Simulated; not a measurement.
# LiCs2F6GaP, a composed functional: a self-consistent calculation at fixed positions

Program: an electronic-structure code (development build), plane waves with its own PAW datasets. The cell is a crystal's, with a point defect. It was generated, and needn't be a real material.

## Input

Lengths are in Å, energies in eV and positions fractional. Keys for the starting density, mixing and convergence are left out.

```yaml
crystal:
  lattice:
    - [3.18959, 5.719267, -0.005132]
    - [-3.325893, 5.797962, -0.205859]
    - [0.16337, -0.099145, 5.38537]
  atoms:
    - { symbol: Li, position: [0.99711, 0.000996, 0.502873] }
    - { symbol: Cs, position: [0.335309, 0.33035, 0.266258] }
    - { symbol: Cs, position: [0.667207, 0.667748, 0.728462] }
    - { symbol: F, position: [0.142176, 0.136844, 0.764132] }
    - { symbol: F, position: [0.720354, 0.138714, 0.764319] }
    - { symbol: F, position: [0.138166, 0.721735, 0.759485] }
    - { symbol: F, position: [0.277129, 0.863289, 0.240541] }
    - { symbol: F, position: [0.861218, 0.859106, 0.235962] }
    - { symbol: F, position: [0.863772, 0.281568, 0.241646] }
    - { symbol: Ga, position: [0.995284, 0.003254, 0.001388] }
    - { symbol: P, position: [0.683031, 0.47888, 0.218565] }
kpoints:
  mp_grid: { grid: [3, 3, 4], shift: [0.5, 0.5, 0.5] }
magnetization:
  spin_polarized: false
scf:
  occupations: { method: gaussian, width: 0.0153 }
  lower_state_search: "off"
hamiltonian:
  pseudopotentials: { kind: paw }
  xc: { exchange: r2scan, correlation: pbesol }
basis:
  ecutwfc: 500
```

## Result

- Free energy: -21022.5458 eV per cell, -1911.1405 eV per atom (its zero depends on the PAW datasets)
- Energy extrapolated to zero smearing: -21022.5450 eV per cell
- Valence electrons: 81
- k-points at the start of the run: 18
- Spin: not polarised

Electrons near each atom are the smooth valence density's integral over a sphere (radii in Å: Li 1.40, Cs 1.40, F 0.96, Ga 1.40, P 1.39). The spheres may overlap, only waves up to 11 Å⁻¹ are summed, and the values aren't ionic charges.

| Atom | Electrons |
|---|---|
| Li 1 | 3.06 |
| Cs 2 | 6.72 |
| Cs 3 | 6.74 |
| F 4 | 6.71 |
| F 5 | 6.72 |
| F 6 | 6.72 |
| F 7 | 6.72 |
| F 8 | 6.70 |
| F 9 | 7.22 |
| Ga 10 | 12.18 |
| P 11 | 8.16 |

Long-wave Fourier components of the smooth valence density, as its integral over the cell times exp(-iG·r), in electrons:

| h k l | d, Å | Re | Im |
|---|---|---|---|
| 1 1 0 | 5.755 | 23.3 | -3.08 |
| 0 1 0 | 5.718 | 18.2 | -0.21 |
| 1 0 0 | 5.610 | 20.1 | 3.57 |
| 0 0 1 | 5.375 | 10.9 | -3.44 |
| 0 1 -1 | 4.063 | 10.6 | -3.43 |
| 1 1 -1 | 4.000 | 10.9 | 1.03 |
| 1 0 1 | 3.950 | 10.4 | 1.94 |
| 1 1 1 | 3.860 | 8.09 | -1.14 |
| 1 0 -1 | 3.816 | 7.76 | -0.33 |
| 0 1 1 | 3.785 | 7.94 | 2.18 |
| 1 2 0 | 3.337 | 8.55 | 1.87 |
| 2 1 0 | 3.273 | 10.4 | 1.82 |
| 1 -1 0 | 3.253 | 10.9 | -2.44 |
| 1 2 -1 | 2.917 | 3.99 | -0.87 |

This state isn't known to be the ground state.
